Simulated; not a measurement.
# Mo2As4, PBE: a self-consistent calculation at fixed positions

Program: an electronic-structure code (development build), plane waves with its own PAW datasets. The cell matches entry 1528382 of the Crystallography Open Database, at 1.032 times its volume per atom.

## Input

Lengths are in Å, energies in eV and positions fractional. Keys for the starting density, mixing and convergence are left out.

```yaml
crystal:
  lattice:
    - [0.0, 3.335271, 0.0]
    - [4.581955, -1.667636, 0.0]
    - [-0.758592, 1.667636, -6.799233]
  atoms:
    - { symbol: Mo, position: [0.8452, 0.3922, 0.7018] }
    - { symbol: Mo, position: [0.1548, 0.6078, 0.2982] }
    - { symbol: As, position: [0.1665, 0.2568, 0.9688] }
    - { symbol: As, position: [0.8785, 0.7432, 0.0312] }
    - { symbol: As, position: [0.5933, 0.8021, 0.6067] }
    - { symbol: As, position: [0.3979, 0.1979, 0.3933] }
kpoints:
  mp_grid: { grid: [6, 4, 3], shift: [0.5, 0.5, 0.5] }
magnetization:
  spin_polarized: false
scf:
  occupations: { method: fermi_dirac }
  lower_state_search: "off"
hamiltonian:
  pseudopotentials: { kind: paw }
  xc: pbe
basis:
  ecutwfc: 420
```

## Result

- Free energy: -29338.0785 eV per cell, -4889.6797 eV per atom (its zero depends on the PAW datasets)
- Energy extrapolated to zero smearing: -29338.0370 eV per cell
- Valence electrons: 88
- k-points at the start of the run: 36
- Spin: not polarised

Electrons near each atom are the smooth valence density's integral over a sphere (radii in Å: Mo 1.40, As 1.40). The spheres may overlap, only waves up to 11 Å⁻¹ are summed, and the values aren't ionic charges.

| Atom | Electrons |
|---|---|
| Mo 1 | 12.77 |
| Mo 2 | 12.77 |
| As 3 | 14.26 |
| As 4 | 14.26 |
| As 5 | 14.16 |
| As 6 | 14.16 |

Long-wave Fourier components of the smooth valence density, as the integral over the cell of the density times exp(-iG·r), in electrons:

| h k l | d, Å | Re | Im |
|---|---|---|---|
| 0 0 1 | 6.799 | -1.95 | 0.00 |
| 0 1 0 | 4.554 | -9.66 | 0.00 |
| 0 1 -1 | 3.994 | -4.85 | 0.00 |
| 0 1 1 | 3.603 | -0.23 | 0.00 |
| 0 0 2 | 3.400 | 10.5 | 0.00 |
| 1 0 0 | 3.078 | 4.75 | -2.23 |
| 1 -1 1 | 3.078 | 4.75 | -2.23 |
| 1 0 1 | 3.027 | 5.94 | -2.00 |
| 1 -1 0 | 3.027 | 5.94 | -2.00 |
| 0 1 -2 | 2.882 | -10.1 | 0.00 |
| 1 0 -1 | 2.624 | 34.6 | -0.65 |
| 1 -1 2 | 2.624 | 34.6 | -0.65 |
| 0 1 2 | 2.590 | 27.9 | 0.00 |
| 1 0 2 | 2.532 | 22.0 | -2.00 |

This state isn't known to be the ground state.
